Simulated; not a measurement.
# Rb2MoNaF6, PBEsol: a self-consistent calculation at fixed positions

Program: an electronic-structure code (development build), plane waves with its own PAW datasets. The cell is strained, with displaced atoms. It was generated, and needn't be a real material.

## Input

Lengths are in Å, energies in eV and positions fractional. Keys for the starting density, mixing and convergence are left out.

```yaml
crystal:
  lattice:
    - [0.012859, 4.328838, 4.349184]
    - [4.344948, 0.010523, 4.35152]
    - [4.353849, 4.340074, 0.001622]
  atoms:
    - { symbol: Rb, position: [0.255475, 0.263967, 0.219831] }
    - { symbol: Rb, position: [0.751018, 0.75414, 0.761282] }
    - { symbol: Mo, position: [0.955235, 0.01051, 0.03787] }
    - { symbol: Na, position: [0.494927, 0.512913, 0.47125] }
    - { symbol: F, position: [0.769835, 0.19428, 0.238881] }
    - { symbol: F, position: [0.276804, 0.74095, 0.239097] }
    - { symbol: F, position: [0.225969, 0.810333, 0.722628] }
    - { symbol: F, position: [0.762753, 0.252199, 0.745766] }
    - { symbol: F, position: [0.263846, 0.27068, 0.707795] }
    - { symbol: F, position: [0.751449, 0.797198, 0.225255] }
kpoints:
  mp_grid: { grid: [4, 4, 4], shift: [0.0, 0.5, 0.0] }
magnetization:
  spin_polarized: false
scf:
  occupations: { method: fermi_dirac, width: 0.0274 }
  lower_state_search: "off"
hamiltonian:
  pseudopotentials: { kind: paw }
  xc: pbesol
basis:
  ecutwfc: 420
```

## Result

- Free energy: -17614.8337 eV per cell, -1761.4834 eV per atom (its zero depends on the PAW datasets)
- Energy extrapolated to zero smearing: -17614.7990 eV per cell
- Valence electrons: 83
- k-points at the start of the run: 32
- Spin: not polarised

Electrons near each atom are the smooth valence density's integral over a sphere (radii in Å: Rb 1.40, Mo 1.40, Na 1.40, F 0.96). The spheres may overlap, only waves up to 11 Å⁻¹ are summed, and the values aren't ionic charges.

| Atom | Electrons |
|---|---|
| Rb 1 | 7.45 |
| Rb 2 | 7.45 |
| Mo 3 | 13.68 |
| Na 4 | 8.72 |
| F 5 | 6.91 |
| F 6 | 6.69 |
| F 7 | 6.66 |
| F 8 | 6.68 |
| F 9 | 6.66 |
| F 10 | 6.80 |

Long-wave Fourier components of the smooth valence density, as its integral over the cell times exp(-iG·r), in electrons:

| h k l | d, Å | Re | Im |
|---|---|---|---|
| 1 1 1 | 5.022 | 5.71 | -1.03 |
| 0 0 1 | 5.019 | 3.42 | -3.76 |
| 0 1 0 | 5.005 | 7.86 | -0.30 |
| 1 0 0 | 5.002 | 3.10 | 2.50 |
| 1 1 0 | 4.349 | 18.2 | 4.66 |
| 0 1 1 | 4.343 | 18.7 | -2.73 |
| 1 0 1 | 4.329 | 17.6 | 6.27 |
| 1 2 1 | 3.075 | 14.2 | 0.51 |
| 1 1 2 | 3.074 | 11.4 | -0.44 |
| 1 0 -1 | 3.072 | 11.2 | 4.42 |
| 0 1 -1 | 3.069 | 11.3 | 2.13 |
| 2 1 1 | 3.068 | 11.7 | 7.39 |
| 1 -1 0 | 3.058 | 12.7 | 6.89 |
| 2 2 1 | 2.623 | 3.10 | 1.67 |

This state isn't known to be the ground state.
